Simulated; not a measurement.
# H2Br6, PBE with spin-orbit coupling: a self-consistent calculation at fixed positions

Program: an electronic-structure code (development build), plane waves with its own PAW datasets. The cell is a known structure type with other elements put in, then strained and with its atoms displaced. It was generated, and needn't be a real material.

## Input

Lengths are in Å, energies in eV and positions fractional. Keys for the starting density, mixing and convergence are left out.

```yaml
crystal:
  lattice:
    - [6.426274, -0.000427, 0.022645]
    - [-3.213507, 5.536894, -0.039775]
    - [0.020458, -0.029681, 5.783411]
  atoms:
    - { symbol: H, position: [0.976761, 0.923162, 0.975498] }
    - { symbol: H, position: [0.958703, 0.975402, 0.4669] }
    - { symbol: Br, position: [0.347285, 0.306838, 0.249616] }
    - { symbol: Br, position: [0.016806, 0.298705, 0.769535] }
    - { symbol: Br, position: [0.698005, 0.031322, 0.225373] }
    - { symbol: Br, position: [0.732955, 0.705662, 0.737856] }
    - { symbol: Br, position: [0.01397, 0.717019, 0.23522] }
    - { symbol: Br, position: [0.292826, 0.952151, 0.714165] }
kpoints:
  mp_grid: { grid: [3, 3, 3], shift: [0.0, 0.5, 0.5] }
magnetization:
  noncollinear: true
  spin_orbit: true
scf:
  occupations: { method: fermi_dirac }
hamiltonian:
  pseudopotentials: { kind: paw_fr }
  xc: pbe
basis:
  ecutwfc: 420
```

## Result

- Free energy: -16727.7322 eV per cell, -2090.9665 eV per atom (its zero depends on the PAW datasets)
- Energy extrapolated to zero smearing: -16727.5251 eV per cell
- Valence electrons: 44
- k-points at the start of the run: 14
- Spin: spinor wavefunctions, with every site's spin moment under 0.01 μB

Electrons near each atom are the smooth valence density's integral over a sphere (radii in Å: H 0.66, Br 1.40). The spheres may overlap, only waves up to 11 Å⁻¹ are summed, and the values aren't ionic charges.

| Atom | Electrons |
|---|---|
| H 1 | 0.42 |
| H 2 | 0.37 |
| Br 3 | 5.78 |
| Br 4 | 5.78 |
| Br 5 | 5.79 |
| Br 6 | 5.85 |
| Br 7 | 5.83 |
| Br 8 | 5.79 |

Long-wave Fourier components of the smooth valence density, as its integral over the cell times exp(-iG·r), in electrons:

| h k l | d, Å | Re | Im |
|---|---|---|---|
| 0 0 1 | 5.783 | 0.41 | -0.17 |
| 1 -1 0 | 5.558 | 3.76 | -2.14 |
| 1 0 0 | 5.558 | 5.35 | 0.12 |
| 0 1 0 | 5.537 | 5.76 | 1.23 |
| 1 -1 1 | 4.030 | -1.68 | 1.47 |
| 0 1 -1 | 4.020 | 1.46 | -0.32 |
| 1 0 1 | 4.009 | 1.36 | 3.19 |
| 1 0 -1 | 4.005 | 0.59 | -1.18 |
| 1 -1 -1 | 3.985 | 0.96 | 1.01 |
| 0 1 1 | 3.979 | -2.39 | -0.87 |
| 2 -1 0 | 3.213 | -6.74 | 1.35 |
| 1 -2 0 | 3.201 | -10.6 | 0.18 |
| 1 1 0 | 3.200 | -5.65 | 2.17 |
| 0 0 2 | 2.892 | -14.2 | -1.82 |

A later search on this cell and these settings reached a state 1.0 meV per atom lower, so the state above isn't the ground state.
